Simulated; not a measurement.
# K4Be2Cd2, LDA: a self-consistent calculation at fixed positions

Program: an electronic-structure code (development build), plane waves with its own PAW datasets. The cell is a known structure type with other elements put in, then strained and with its atoms displaced. It was generated, and needn't be a real material.

## Input

Lengths are in Å, energies in eV and positions fractional. Keys for the starting density, mixing and convergence are left out.

```yaml
crystal:
  lattice:
    - [-6.169471, -0.012218, -0.094966]
    - [0.07241, -3.894678, 5.149262]
    - [0.088685, 3.90405, 5.156621]
  atoms:
    - { symbol: K, position: [0.734349, 0.275345, 0.014138] }
    - { symbol: K, position: [0.267522, 0.942838, 0.402768] }
    - { symbol: K, position: [0.769042, 0.950266, 0.702197] }
    - { symbol: K, position: [0.224638, 0.687033, 0.954454] }
    - { symbol: Be, position: [0.723691, 0.754847, 0.244904] }
    - { symbol: Be, position: [0.265672, 0.242392, 0.718375] }
    - { symbol: Cd, position: [0.951708, 0.458267, 0.514955] }
    - { symbol: Cd, position: [0.532723, 0.427447, 0.476398] }
kpoints:
  mp_grid: { grid: [3, 3, 3], shift: [0.0, 0.5, 0.0] }
magnetization:
  spin_polarized: false
scf:
  occupations: { method: fermi_dirac, width: 0.0706 }
  lower_state_search: "off"
hamiltonian:
  pseudopotentials: { kind: paw }
  xc: lda
basis:
  ecutwfc: 420
```

## Result

- Free energy: -22393.7277 eV per cell, -2799.2160 eV per atom (its zero depends on the PAW datasets)
- Energy extrapolated to zero smearing: -22393.6894 eV per cell
- Valence electrons: 80
- k-points at the start of the run: 14
- Spin: not polarised

Electrons near each atom are the smooth valence density's integral over a sphere (radii in Å: K 1.40, Be 1.31, Cd 1.40). The spheres may overlap, only waves up to 11 Å⁻¹ are summed, and the values aren't ionic charges.

| Atom | Electrons |
|---|---|
| K 1 | 7.85 |
| K 2 | 7.85 |
| K 3 | 7.86 |
| K 4 | 7.83 |
| Be 5 | 1.40 |
| Be 6 | 1.49 |
| Cd 7 | 18.84 |
| Cd 8 | 18.89 |

Long-wave Fourier components of the smooth valence density, as its integral over the cell times exp(-iG·r), in electrons:

| h k l | d, Å | Re | Im |
|---|---|---|---|
| 0 0 1 | 6.223 | -29.8 | 3.32 |
| 0 1 0 | 6.213 | -23.4 | -8.23 |
| 1 0 0 | 6.167 | -0.35 | 9.11 |
| 0 1 1 | 5.151 | 19.8 | 11.6 |
| 1 0 -1 | 4.429 | 6.30 | -9.64 |
| 1 -1 0 | 4.411 | -14.1 | -10.7 |
| 1 1 0 | 4.343 | 12.2 | -1.67 |
| 1 0 1 | 4.333 | -4.26 | 1.20 |
| 1 -1 -1 | 4.015 | 3.08 | 13.4 |
| 0 1 -1 | 3.899 | 20.7 | 5.76 |
| 1 1 1 | 3.894 | -0.34 | 5.66 |
| 1 1 -1 | 3.302 | 15.3 | 13.4 |
| 1 -1 1 | 3.290 | -15.0 | 11.2 |
| 0 1 2 | 3.145 | -33.3 | -11.3 |

This state isn't known to be the ground state.
